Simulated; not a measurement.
# KAs4O6Na, PBE: a self-consistent calculation at fixed positions

Program: an electronic-structure code (development build), plane waves with its own PAW datasets. The cell is a known structure type with other elements put in, then strained and with its atoms displaced. It was generated, and needn't be a real material.

## Input

Lengths are in Å, energies in eV and positions fractional. Keys for the starting density, mixing and convergence are left out.

```yaml
crystal:
  lattice:
    - [5.088559, 0.038722, 0.033033]
    - [-2.510745, 4.368697, -0.012296]
    - [0.056271, 0.008302, 8.478701]
  atoms:
    - { symbol: K, position: [0.969025, 0.980124, 0.504254] }
    - { symbol: As, position: [0.350647, 0.684294, 0.22991] }
    - { symbol: As, position: [0.694617, 0.313637, 0.208743] }
    - { symbol: As, position: [0.396864, 0.669331, 0.802121] }
    - { symbol: As, position: [0.679958, 0.331125, 0.800162] }
    - { symbol: O, position: [0.486366, 0.961745, 0.311427] }
    - { symbol: O, position: [0.554816, 0.512965, 0.313667] }
    - { symbol: O, position: [0.980299, 0.485802, 0.313126] }
    - { symbol: O, position: [0.024067, 0.546608, 0.679901] }
    - { symbol: O, position: [0.479126, 0.483809, 0.68729] }
    - { symbol: O, position: [0.467674, 0.010336, 0.695107] }
    - { symbol: Na, position: [0.999423, 0.989393, 0.012956] }
kpoints:
  mp_grid: { grid: [4, 4, 2], shift: [0.0, 0.0, 0.5] }
magnetization:
  spin_polarized: false
scf:
  occupations: { method: gaussian, width: 0.21 }
  lower_state_search: "off"
hamiltonian:
  pseudopotentials: { kind: paw }
  xc: pbe
basis:
  ecutwfc: 420
```

## Result

- Free energy: -25843.3804 eV per cell, -2153.6150 eV per atom (its zero depends on the PAW datasets)
- Energy extrapolated to zero smearing: -25843.3676 eV per cell
- Valence electrons: 114
- k-points at the start of the run: 16
- Spin: not polarised

Electrons near each atom are the smooth valence density's integral over a sphere (radii in Å: K 1.40, As 1.40, O 0.95, Na 1.40). The spheres may overlap, only waves up to 11 Å⁻¹ are summed, and the values aren't ionic charges.

| Atom | Electrons |
|---|---|
| K 1 | 7.83 |
| As 2 | 17.05 |
| As 3 | 16.31 |
| As 4 | 15.87 |
| As 5 | 15.37 |
| O 6 | 6.44 |
| O 7 | 5.88 |
| O 8 | 6.08 |
| O 9 | 5.70 |
| O 10 | 6.07 |
| O 11 | 5.88 |
| Na 12 | 8.31 |

Long-wave Fourier components of the smooth valence density, as its integral over the cell times exp(-iG·r), in electrons:

| h k l | d, Å | Re | Im |
|---|---|---|---|
| 0 0 1 | 8.478 | 1.31 | -1.19 |
| 1 0 0 | 4.431 | -22.1 | 6.01 |
| 0 1 0 | 4.388 | -17.7 | 3.15 |
| 1 -1 0 | 4.373 | -19.8 | 1.67 |
| 0 0 2 | 4.239 | -48.2 | 3.70 |
| 1 0 1 | 3.947 | -0.06 | -1.84 |
| 1 0 -1 | 3.907 | -3.90 | 5.11 |
| 1 -1 1 | 3.903 | 0.83 | 6.07 |
| 0 1 1 | 3.900 | 0.98 | -3.92 |
| 0 1 -1 | 3.894 | -0.59 | -0.64 |
| 1 -1 -1 | 3.870 | -2.17 | -5.41 |
| 1 0 2 | 3.082 | 35.0 | -7.42 |
| 1 -1 2 | 3.059 | 31.9 | -2.92 |
| 0 1 2 | 3.051 | 29.6 | -4.74 |

This state isn't known to be the ground state.
